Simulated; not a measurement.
# Co, r2SCAN: a self-consistent calculation at fixed positions

Program: an electronic-structure code (development build), plane waves with its own PAW datasets. The cell matches entry 1534891 of the Crystallography Open Database, at 1.181 times its volume per atom.

## Input

Lengths are in Å, energies in eV and positions fractional. Keys for the starting density, mixing and convergence are left out.

```yaml
crystal:
  lattice:
    - [0.0, 1.807239, 1.807239]
    - [1.807239, 0.0, 1.807239]
    - [1.807239, 1.807239, 0.0]
  atoms:
    - { symbol: Co, position: [0.0, 0.0, 0.0] }
kpoints:
  mp_grid: { grid: [8, 8, 8], shift: [0.0, 0.0, 0.0] }
magnetization:
  spin_polarized: false
scf:
  occupations: { method: tetrahedron }
  lower_state_search: "off"
hamiltonian:
  pseudopotentials: { kind: paw }
  xc: r2scan
basis:
  ecutwfc: 500
```

## Result

- Free energy: -5130.8158 eV per cell, -5130.8158 eV per atom (its zero depends on the PAW datasets)
- Valence electrons: 17
- k-points at the start of the run: 29
- Spin: not polarised

Electrons near each atom are the smooth valence density's integral over a sphere (radii in Å: Co 1.39). The spheres may overlap, only waves up to 11 Å⁻¹ are summed, and the values aren't ionic charges.

| Atom | Electrons |
|---|---|
| Co 1 | 16.87 |

Long-wave Fourier components of the smooth valence density, as its integral over the cell times exp(-iG·r), in electrons:

| h k l | d, Å | Re | Im |
|---|---|---|---|
| 0 1 0 | 2.087 | 9.86 | 0.00 |
| 1 0 0 | 2.087 | 9.86 | 0.00 |
| 0 0 1 | 2.087 | 9.86 | 0.00 |
| 1 1 1 | 2.087 | 9.86 | 0.00 |
| 1 1 0 | 1.807 | 8.70 | 0.00 |
| 0 1 1 | 1.807 | 8.70 | 0.00 |
| 1 0 1 | 1.807 | 8.70 | 0.00 |
| 1 -1 0 | 1.278 | 5.65 | 0.00 |
| 0 1 -1 | 1.278 | 5.65 | 0.00 |
| 1 0 -1 | 1.278 | 5.65 | 0.00 |
| 1 2 1 | 1.278 | 5.65 | 0.00 |
| 2 1 1 | 1.278 | 5.65 | 0.00 |
| 1 1 2 | 1.278 | 5.65 | 0.00 |
| 0 2 1 | 1.090 | 4.22 | 0.00 |

This state isn't known to be the ground state.
